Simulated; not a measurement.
# HgIO6H3F, r2SCAN: a self-consistent calculation at fixed positions

Program: an electronic-structure code (development build), plane waves with its own PAW datasets. The cell is a crystal's, with a point defect. It was generated, and needn't be a real material.

## Input

Lengths are in Å, energies in eV and positions fractional. Keys for the starting density, mixing and convergence are left out.

```yaml
crystal:
  lattice:
    - [4.768298, 0.078087, 0.074235]
    - [2.398018, 4.924467, 0.095952]
    - [1.41417, 2.100143, 5.168802]
  atoms:
    - { symbol: Hg, position: [0.000337, 0.009805, 0.996477] }
    - { symbol: I, position: [0.529825, 0.510838, 0.490971] }
    - { symbol: O, position: [0.797228, 0.42404, 0.725623] }
    - { symbol: O, position: [0.5395, 0.891023, 0.318521] }
    - { symbol: O, position: [0.487287, 0.138507, 0.651279] }
    - { symbol: H, position: [0.682243, 0.118946, 0.71458] }
    - { symbol: O, position: [0.272653, 0.592773, 0.225108] }
    - { symbol: O, position: [0.855605, 0.346419, 0.268706] }
    - { symbol: H, position: [0.943047, 0.271787, 0.445779] }
    - { symbol: O, position: [0.168661, 0.665535, 0.709003] }
    - { symbol: H, position: [0.217039, 0.534117, 0.890327] }
    - { symbol: F, position: [0.618058, 0.764875, 0.987027] }
kpoints:
  mp_grid: { grid: [4, 4, 4], shift: [0.0, 0.0, 0.0] }
magnetization:
  spin_polarized: false
scf:
  occupations: { method: tetrahedron }
  lower_state_search: "off"
hamiltonian:
  pseudopotentials: { kind: paw }
  xc: r2scan
basis:
  ecutwfc: 500
```

## Result

- Free energy: -25606.4570 eV per cell, -2133.8714 eV per atom (its zero depends on the PAW datasets)
- Valence electrons: 83
- k-points at the start of the run: 36
- Spin: not polarised

Electrons near each atom are the smooth valence density's integral over a sphere (radii in Å: Hg 1.40, I 1.40, O 0.95, H 0.66, F 0.96). The spheres may overlap, only waves up to 11 Å⁻¹ are summed, and the values aren't ionic charges.

| Atom | Electrons |
|---|---|
| Hg 1 | 18.63 |
| I 2 | 16.57 |
| O 3 | 5.75 |
| O 4 | 5.62 |
| O 5 | 5.82 |
| H 6 | 0.99 |
| O 7 | 5.66 |
| O 8 | 5.85 |
| H 9 | 0.97 |
| O 10 | 5.88 |
| H 11 | 1.01 |
| F 12 | 6.63 |

Long-wave Fourier components of the smooth valence density, as its integral over the cell times exp(-iG·r), in electrons:

| h k l | d, Å | Re | Im |
|---|---|---|---|
| 0 0 1 | 5.121 | 1.87 | 0.37 |
| 0 1 0 | 4.508 | -3.76 | 5.28 |
| 0 1 1 | 4.304 | 27.7 | 6.72 |
| 1 0 0 | 4.240 | -4.47 | 6.98 |
| 1 1 1 | 4.015 | -3.93 | -2.21 |
| 1 1 0 | 3.942 | 22.1 | -7.58 |
| 1 0 1 | 3.397 | 22.6 | 1.98 |
| 1 0 -1 | 3.149 | 22.0 | -1.75 |
| 0 1 -1 | 2.878 | 17.5 | 5.35 |
| 0 1 2 | 2.721 | 7.53 | 5.68 |
| 1 2 1 | 2.713 | 15.7 | -5.56 |
| 1 1 2 | 2.712 | 20.7 | -6.27 |
| 1 1 -1 | 2.645 | 6.53 | -1.14 |
| 1 -1 0 | 2.623 | 4.58 | 5.56 |

This state isn't known to be the ground state.
